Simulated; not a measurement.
# CoO2H2, PBE with spin-orbit coupling: a self-consistent calculation at fixed positions

Program: an electronic-structure code (development build), plane waves with its own PAW datasets. The cell is strained, with displaced atoms. It was generated, and needn't be a real material.

## Input

Lengths are in Å, energies in eV and positions fractional. Keys for the starting density, mixing and convergence are left out.

```yaml
crystal:
  lattice:
    - [3.131216, 0.058799, 0.048716]
    - [-1.514687, 2.73382, 0.035976]
    - [0.071148, 0.101746, 4.760968]
  atoms:
    - { symbol: Co, position: [0.002593, 0.017279, 0.009135], spin: 3, spin_axis: [0.0715, 0.01717, -0.99729] }
    - { symbol: O, position: [0.31782, 0.661736, 0.238764] }
    - { symbol: O, position: [0.703157, 0.351435, 0.757604] }
    - { symbol: H, position: [0.300347, 0.612625, 0.437039] }
    - { symbol: H, position: [0.658222, 0.319779, 0.584678] }
kpoints:
  mp_grid: { grid: [6, 6, 4], shift: [0.5, 0.5, 0.0] }
magnetization:
  noncollinear: true
  spin_orbit: true
scf:
  occupations: { method: fermi_dirac, width: 0.1284 }
hamiltonian:
  pseudopotentials: { kind: paw_fr }
  xc: pbe
basis:
  ecutwfc: 420
```

## Result

- Free energy: -6291.3942 eV per cell, -1258.2788 eV per atom (its zero depends on the PAW datasets)
- Energy extrapolated to zero smearing: -6291.3156 eV per cell
- Valence electrons: 31
- k-points at the start of the run: 144
- Spin: spinor wavefunctions
- Total spin moment of the cell: about (-1.4, 0.8, -2.5) μB

Electrons near each atom are the smooth valence density's integral over a sphere (radii in Å: Co 1.39, O 0.95, H 0.66). The spheres may overlap, only waves up to 11 Å⁻¹ are summed, and the values aren't ionic charges. The spin moments are the program's own, under a smooth weight round each atom that overlaps its neighbours', so an atom can show some of a neighbour's spin and they needn't add up to the total.

| Atom | Electrons | Spin moment (x, y, z), μB |
|---|---|---|
| Co 1 | 16.31 | -1.16, 0.70, -2.15 |
| O 2 | 5.87 | -0.14, 0.09, -0.26 |
| O 3 | 5.96 | -0.12, 0.07, -0.23 |
| H 4 | 1.10 | -0.05, 0.03, -0.10 |
| H 5 | 1.46 | -0.06, 0.03, -0.10 |

Long-wave Fourier components of the smooth valence density, as the integral over the cell of the density times exp(-iG·r), in electrons:

| h k l | d, Å | Re | Im |
|---|---|---|---|
| 0 0 1 | 4.756 | 14.0 | -0.72 |
| 1 0 0 | 2.765 | 8.56 | -0.01 |
| 0 1 0 | 2.760 | 6.56 | -1.24 |
| 1 -1 0 | 2.680 | 6.51 | 1.21 |
| 1 0 1 | 2.441 | 3.72 | -0.46 |
| 0 1 1 | 2.432 | 17.7 | -1.93 |
| 0 0 2 | 2.378 | 3.71 | -1.50 |
| 0 1 -1 | 2.344 | 4.63 | -0.18 |
| 1 0 -1 | 2.343 | 18.1 | 0.05 |
| 1 -1 1 | 2.340 | 17.2 | 0.20 |
| 1 -1 -1 | 2.331 | 4.45 | 1.87 |
| 1 0 2 | 1.847 | 10.6 | -1.25 |
| 0 1 2 | 1.841 | 11.5 | -2.05 |
| 1 -1 2 | 1.783 | 11.5 | -0.06 |

This state isn't known to be the ground state.
